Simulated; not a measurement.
# H2Cu2O3, r2SCAN: a self-consistent calculation at fixed positions

Program: an electronic-structure code (development build), plane waves with its own PAW datasets. The cell is a known structure type with other elements put in, at an estimated volume. It was generated, and needn't be a real material.

## Input

Lengths are in Å, energies in eV and positions fractional. Keys for the starting density, mixing and convergence are left out.

```yaml
crystal:
  lattice:
    - [3.04317595, 0.0, 0.0]
    - [-1.52158849, 2.63546973, 0.0]
    - [0.0, 0.0, 7.60547371]
  atoms:
    - { symbol: H, position: [0.3333, 0.6667, 0.5666] }
    - { symbol: H, position: [0.6667, 0.3333, 0.4334] }
    - { symbol: Cu, position: [0.6667, 0.3333, 0.8399] }
    - { symbol: Cu, position: [0.3333, 0.6667, 0.1601] }
    - { symbol: O, position: [0.3333, 0.6667, 0.6949] }
    - { symbol: O, position: [0.6667, 0.3333, 0.3051] }
    - { symbol: O, position: [0.0, 0.0, 0.0] }
kpoints:
  mp_grid: { grid: [7, 7, 3], shift: [0.0, 0.0, 0.5] }
magnetization:
  spin_polarized: false
scf:
  occupations: { method: fermi_dirac }
  lower_state_search: "off"
hamiltonian:
  pseudopotentials: { kind: paw }
  xc: r2scan
basis:
  ecutwfc: 500
```

## Result

- Free energy: -14997.1138 eV per cell, -2142.4448 eV per atom (its zero depends on the PAW datasets)
- Energy extrapolated to zero smearing: -14997.0355 eV per cell
- Valence electrons: 58
- k-points at the start of the run: 44
- Spin: not polarised

Electrons near each atom are the smooth valence density's integral over a sphere (radii in Å: H 0.66, Cu 1.40, O 0.95). The spheres may overlap, only waves up to 11 Å⁻¹ are summed, and the values aren't ionic charges.

| Atom | Electrons |
|---|---|
| H 1 | 1.03 |
| H 2 | 1.03 |
| Cu 3 | 18.65 |
| Cu 4 | 18.65 |
| O 5 | 5.85 |
| O 6 | 5.85 |
| O 7 | 5.67 |

Long-wave Fourier components of the smooth valence density, as its integral over the cell times exp(-iG·r), in electrons:

| h k l | d, Å | Re | Im |
|---|---|---|---|
| 0 0 1 | 7.606 | 19.6 | 0.00 |
| 0 0 2 | 3.803 | -15.5 | 0.00 |
| 0 1 0 | 2.635 | -14.1 | 0.00 |
| 1 0 0 | 2.635 | -14.1 | 0.00 |
| 1 -1 0 | 2.635 | -14.1 | 0.00 |
| 0 0 3 | 2.535 | -15.8 | 0.00 |
| 0 1 1 | 2.490 | 11.2 | 0.00 |
| 0 1 -1 | 2.490 | -14.2 | 0.00 |
| 1 0 1 | 2.490 | -14.2 | 0.00 |
| 1 0 -1 | 2.490 | 11.2 | 0.00 |
| 1 -1 1 | 2.490 | 11.2 | 0.00 |
| 1 -1 -1 | 2.490 | -14.2 | 0.00 |
| 0 1 2 | 2.166 | 34.0 | 0.00 |
| 0 1 -2 | 2.166 | -12.4 | 0.00 |

This state isn't known to be the ground state.
